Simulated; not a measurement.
# ErKS2, PBE with spin-orbit coupling: a self-consistent calculation at fixed positions

Program: an electronic-structure code (development build), plane waves with its own PAW datasets. The cell is a known structure type with other elements put in, then strained and with its atoms displaced. It was generated, and needn't be a real material.

## Input

Lengths are in Å, energies in eV and positions fractional. Keys for the starting density, mixing and convergence are left out.

```yaml
crystal:
  lattice:
    - [4.014441, -0.047143, -0.01826]
    - [-2.048048, 3.537537, -0.016894]
    - [-0.005903, -2.397146, 7.304651]
  atoms:
    - { symbol: Er, position: [0.52091, 0.008388, 0.500892], spin: 3, spin_axis: [0.99992, -0.01174, -0.00455] }
    - { symbol: K, position: [0.985201, 0.921446, 0.987352] }
    - { symbol: S, position: [0.214101, 0.444986, 0.693098] }
    - { symbol: S, position: [0.745635, 0.522316, 0.306902] }
kpoints:
  mp_grid: { grid: [5, 5, 3], shift: [0.0, 0.0, 0.0] }
magnetization:
  noncollinear: true
  spin_orbit: true
scf:
  occupations: { method: cold, width: 0.0112 }
hamiltonian:
  pseudopotentials: { kind: paw_fr }
  xc: pbe
basis:
  ecutwfc: 420
```

## Result

- Free energy: -15450.3374 eV per cell, -3862.5844 eV per atom (its zero depends on the PAW datasets)
- Energy extrapolated to zero smearing: -15450.3374 eV per cell
- Valence electrons: 43
- k-points at the start of the run: 75
- Spin: spinor wavefunctions
- Total spin moment of the cell: about (1.0, -0.3, -2.5) μB

Electrons near each atom are the smooth valence density's integral over a sphere (radii in Å: Er 1.40, K 1.40, S 1.32). The spheres may overlap, only waves up to 11 Å⁻¹ are summed, and the values aren't ionic charges. The spin moments are the program's own, under a smooth weight round each atom that overlaps its neighbours', so an atom can show some of a neighbour's spin and they needn't add up to the total.

| Atom | Electrons | Spin moment (x, y, z), μB |
|---|---|---|
| Er 1 | 19.88 | 0.87, -0.28, -2.25 |
| K 2 | 7.86 | 0.00, 0.00, 0.00 |
| S 3 | 5.43 | 0.02, -0.01, -0.04 |
| S 4 | 5.39 | 0.02, -0.01, -0.05 |

Long-wave Fourier components of the smooth valence density, as its integral over the cell times exp(-iG·r), in electrons:

| h k l | d, Å | Re | Im |
|---|---|---|---|
| 0 0 1 | 7.287 | -15.9 | 0.73 |
| 0 0 2 | 3.643 | 16.5 | 0.75 |
| 0 1 -1 | 3.477 | -9.66 | 3.13 |
| 1 -1 0 | 3.476 | -9.39 | -0.96 |
| 1 0 0 | 3.400 | -9.10 | 2.64 |
| 1 -1 1 | 3.350 | 14.3 | -3.21 |
| 0 1 0 | 3.330 | 14.0 | 1.17 |
| 1 0 -1 | 3.305 | 14.6 | -2.64 |
| 0 1 -2 | 2.975 | 23.8 | 1.55 |
| 1 -1 -1 | 2.961 | 23.3 | -3.23 |
| 1 0 1 | 2.897 | 23.3 | -0.50 |
| 1 -1 2 | 2.741 | -6.56 | 0.16 |
| 1 0 -2 | 2.729 | -6.28 | 1.68 |
| 0 1 1 | 2.719 | -7.10 | 3.54 |

This state isn't known to be the ground state. An open f shell has many self-consistent states, and a run often ends in a higher one.
